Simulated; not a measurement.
# Pt4Gd2Sn2, PBE: a self-consistent calculation at fixed positions

Program: an electronic-structure code (development build), plane waves with its own PAW datasets. The cell is strained, with displaced atoms. It was generated, and needn't be a real material.

## Input

Lengths are in Å, energies in eV and positions fractional. Keys for the starting density, mixing and convergence are left out.

```yaml
crystal:
  lattice:
    - [2.281325, 3.945557, 0.006698]
    - [-2.314281, 3.964585, -0.004291]
    - [0.021985, 0.002781, 9.134823]
  atoms:
    - { symbol: Pt, position: [0.358529, 0.305052, 0.562318] }
    - { symbol: Pt, position: [0.718854, 0.587861, 0.080168] }
    - { symbol: Pt, position: [0.316141, 0.416603, 0.906177] }
    - { symbol: Pt, position: [0.764096, 0.620645, 0.434908] }
    - { symbol: Gd, position: [0.31737, 0.311009, 0.2787] }
    - { symbol: Gd, position: [0.654234, 0.64897, 0.750008] }
    - { symbol: Sn, position: [0.975341, 0.007413, 0.997782] }
    - { symbol: Sn, position: [0.967641, 0.991974, 0.500536] }
kpoints:
  mp_grid: { grid: [5, 5, 2], shift: [0.0, 0.0, 0.0] }
magnetization:
  spin_polarized: true
scf:
  occupations: { method: fermi_dirac, width: 0.0534 }
hamiltonian:
  pseudopotentials: { kind: paw }
  xc: pbe
basis:
  ecutwfc: 420
```

## Result

- Free energy: -80809.6440 eV per cell, -10101.2055 eV per atom (its zero depends on the PAW datasets)
- Energy extrapolated to zero smearing: -80809.6320 eV per cell
- Valence electrons: 136
- k-points at the start of the run: 26
- Spin: collinear
- Total spin moment of the cell: about 14.2 μB

Electrons near each atom are the smooth valence density's integral over a sphere (radii in Å: Pt 1.40, Gd 1.40, Sn 1.40). The spheres may overlap, only waves up to 11 Å⁻¹ are summed, and the values aren't ionic charges. The spin moments are the program's own, from other spheres that don't overlap.

| Atom | Electrons | Spin moment, μB |
|---|---|---|
| Pt 1 | 17.27 | 0.00 |
| Pt 2 | 17.09 | -0.01 |
| Pt 3 | 17.12 | -0.01 |
| Pt 4 | 17.34 | 0.00 |
| Gd 5 | 15.89 | 6.87 |
| Gd 6 | 15.80 | 6.90 |
| Sn 7 | 12.51 | 0.00 |
| Sn 8 | 12.69 | -0.01 |

Long-wave Fourier components of the smooth valence density, as the integral over the cell of the density times exp(-iG·r), in electrons:

| h k l | d, Å | Re | Im |
|---|---|---|---|
| 0 0 1 | 9.135 | -5.26 | 1.47 |
| 0 0 2 | 4.567 | 28.0 | 6.59 |
| 0 1 0 | 3.988 | -29.9 | -4.62 |
| 1 0 0 | 3.959 | -8.09 | 6.27 |
| 1 1 0 | 3.955 | -16.5 | 4.13 |
| 0 1 -1 | 3.660 | 0.54 | 6.14 |
| 0 1 1 | 3.650 | -11.4 | 3.30 |
| 1 0 1 | 3.639 | 1.44 | -6.71 |
| 1 1 1 | 3.630 | 11.2 | 1.91 |
| 1 1 -1 | 3.629 | 11.9 | -12.3 |
| 1 0 -1 | 3.627 | 0.43 | 7.30 |
| 0 0 3 | 3.045 | -4.13 | -1.53 |
| 0 1 -2 | 3.010 | 9.01 | 4.79 |
| 1 0 2 | 2.998 | 26.6 | 8.45 |

This state isn't known to be the ground state.
